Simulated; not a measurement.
# Pb2Ti2O6, r2SCAN: a self-consistent calculation at fixed positions

Program: an electronic-structure code (development build), plane waves with its own PAW datasets. The cell matches entry 2107529 of the Crystallography Open Database, at 1.036 times its volume per atom.

## Input

Lengths are in Å, energies in eV and positions fractional. Keys for the starting density, mixing and convergence are left out.

```yaml
crystal:
  lattice:
    - [4.01095464, 4.01095464, 0.0]
    - [4.01095464, -4.01095464, 0.0]
    - [0.0, 0.0, 4.01095464]
  atoms:
    - { symbol: Pb, position: [0.0, 0.0, 0.0] }
    - { symbol: Pb, position: [0.5, 0.5, 0.0] }
    - { symbol: Ti, position: [0.0, 0.5, 0.5] }
    - { symbol: Ti, position: [0.5, 0.0, 0.5] }
    - { symbol: O, position: [0.25, 0.75, 0.5] }
    - { symbol: O, position: [0.75, 0.25, 0.5] }
    - { symbol: O, position: [0.25, 0.25, 0.5] }
    - { symbol: O, position: [0.75, 0.75, 0.5] }
    - { symbol: O, position: [0.0, 0.5, 0.0] }
    - { symbol: O, position: [0.5, 0.0, 0.0] }
kpoints:
  mp_grid: { grid: [3, 3, 5], shift: [0.5, 0.5, 0.0] }
magnetization:
  spin_polarized: true
scf:
  occupations: { method: cold, width: 0.019 }
hamiltonian:
  pseudopotentials: { kind: paw }
  xc: r2scan
basis:
  ecutwfc: 500
```

## Result

- Free energy: -32271.2918 eV per cell, -3227.1292 eV per atom (its zero depends on the PAW datasets)
- Energy extrapolated to zero smearing: -32271.2918 eV per cell
- Valence electrons: 88
- k-points at the start of the run: 9
- Spin: collinear, with every site's spin moment under 0.01 μB

Electrons near each atom are the smooth valence density's integral over a sphere (radii in Å: Pb 1.40, Ti 1.40, O 0.95). The spheres may overlap, only waves up to 11 Å⁻¹ are summed, and the values aren't ionic charges.

| Atom | Electrons |
|---|---|
| Pb 1 | 11.74 |
| Pb 2 | 11.74 |
| Ti 3 | 11.54 |
| Ti 4 | 11.54 |
| O 5 | 5.69 |
| O 6 | 5.69 |
| O 7 | 5.69 |
| O 8 | 5.69 |
| O 9 | 5.69 |
| O 10 | 5.69 |

Long-wave Fourier components of the smooth valence density, as its integral over the cell times exp(-iG·r), in electrons:

| h k l | d, Å | Re | Im |
|---|---|---|---|
| 0 0 1 | 4.011 | -8.70 | 0.00 |
| 1 1 0 | 4.011 | -8.70 | 0.00 |
| 1 -1 0 | 4.011 | -8.70 | 0.00 |
| 0 2 0 | 2.836 | 18.9 | 0.00 |
| 1 1 1 | 2.836 | 18.9 | 0.00 |
| 1 1 -1 | 2.836 | 18.9 | 0.00 |
| 1 -1 1 | 2.836 | 18.9 | 0.00 |
| 1 -1 -1 | 2.836 | 18.9 | 0.00 |
| 2 0 0 | 2.836 | 18.9 | 0.00 |
| 0 2 1 | 2.316 | 21.5 | 0.00 |
| 0 2 -1 | 2.316 | 21.5 | 0.00 |
| 2 0 1 | 2.316 | 21.5 | 0.00 |
| 2 0 -1 | 2.316 | 21.5 | 0.00 |
| 0 0 2 | 2.006 | 36.5 | 0.00 |

This state isn't known to be the ground state.
